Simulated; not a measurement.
# S8Lu4Mg2, a composed functional: a self-consistent calculation at fixed positions

Program: an electronic-structure code (development build), plane waves with its own PAW datasets. The cell is a known structure type with other elements put in, then strained and with its atoms displaced. It was generated, and needn't be a real material.

## Input

Lengths are in Å, energies in eV and positions fractional. Keys for the starting density, mixing and convergence are left out.

```yaml
crystal:
  lattice:
    - [-0.16087, 5.576959, 5.550758]
    - [5.323849, -0.007179, 5.397067]
    - [5.365759, 5.465178, -0.049089]
  atoms:
    - { symbol: S, position: [0.369941, 0.374513, 0.386557] }
    - { symbol: S, position: [0.386306, 0.865772, 0.880016] }
    - { symbol: S, position: [0.386361, 0.371862, 0.857834] }
    - { symbol: S, position: [0.875598, 0.380981, 0.867977] }
    - { symbol: S, position: [0.863022, 0.382556, 0.387623] }
    - { symbol: S, position: [0.883708, 0.869244, 0.875819] }
    - { symbol: S, position: [0.383565, 0.86384, 0.375021] }
    - { symbol: S, position: [0.873643, 0.856035, 0.394749] }
    - { symbol: Lu, position: [0.62297, 0.626697, 0.624244] }
    - { symbol: Lu, position: [0.119823, 0.627819, 0.620387] }
    - { symbol: Lu, position: [0.627821, 0.630223, 0.116972] }
    - { symbol: Lu, position: [0.618765, 0.128096, 0.617074] }
    - { symbol: Mg, position: [0.004874, 0.995508, 0.000557] }
    - { symbol: Mg, position: [0.253454, 0.240829, 0.260846] }
kpoints:
  mp_grid: { grid: [3, 3, 3], shift: [0.0, 0.5, 0.0] }
magnetization:
  spin_polarized: false
scf:
  occupations: { method: fermi_dirac }
  lower_state_search: "off"
hamiltonian:
  pseudopotentials: { kind: paw }
  xc: { exchange: r2scan, correlation: pbe }
basis:
  ecutwfc: 500
```

## Result

- Free energy: -70096.8490 eV per cell, -5006.9178 eV per atom (its zero depends on the PAW datasets)
- Energy extrapolated to zero smearing: -70096.8490 eV per cell
- Valence electrons: 168
- k-points at the start of the run: 14
- Spin: not polarised

Electrons near each atom are the smooth valence density's integral over a sphere (radii in Å: S 1.32, Lu 1.40, Mg 1.40). The spheres may overlap, only waves up to 11 Å⁻¹ are summed, and the values aren't ionic charges.

| Atom | Electrons |
|---|---|
| S 1 | 5.52 |
| S 2 | 5.50 |
| S 3 | 5.48 |
| S 4 | 5.49 |
| S 5 | 5.47 |
| S 6 | 5.48 |
| S 7 | 5.51 |
| S 8 | 5.53 |
| Lu 9 | 22.84 |
| Lu 10 | 22.81 |
| Lu 11 | 22.77 |
| Lu 12 | 22.79 |
| Mg 13 | 9.06 |
| Mg 14 | 9.03 |

Long-wave Fourier components of the smooth valence density, as its integral over the cell times exp(-iG·r), in electrons:

| h k l | d, Å | Re | Im |
|---|---|---|---|
| 1 0 0 | 6.495 | -23.8 | 23.3 |
| 0 0 1 | 6.322 | -25.3 | 23.7 |
| 0 1 0 | 6.256 | -22.9 | 24.8 |
| 1 1 1 | 6.244 | -21.0 | -24.6 |
| 1 0 1 | 5.523 | -0.05 | 0.56 |
| 1 1 0 | 5.495 | -2.30 | -0.34 |
| 0 1 1 | 5.421 | 0.72 | 0.26 |
| 1 0 -1 | 3.932 | 15.7 | 0.91 |
| 2 1 1 | 3.932 | 15.4 | -0.29 |
| 1 -1 0 | 3.911 | 15.5 | -3.11 |
| 0 1 -1 | 3.860 | 15.5 | 3.36 |
| 1 1 2 | 3.829 | 15.2 | 1.50 |
| 1 2 1 | 3.790 | 15.2 | -0.32 |
| 2 0 1 | 3.372 | 31.2 | 35.9 |

This state isn't known to be the ground state.
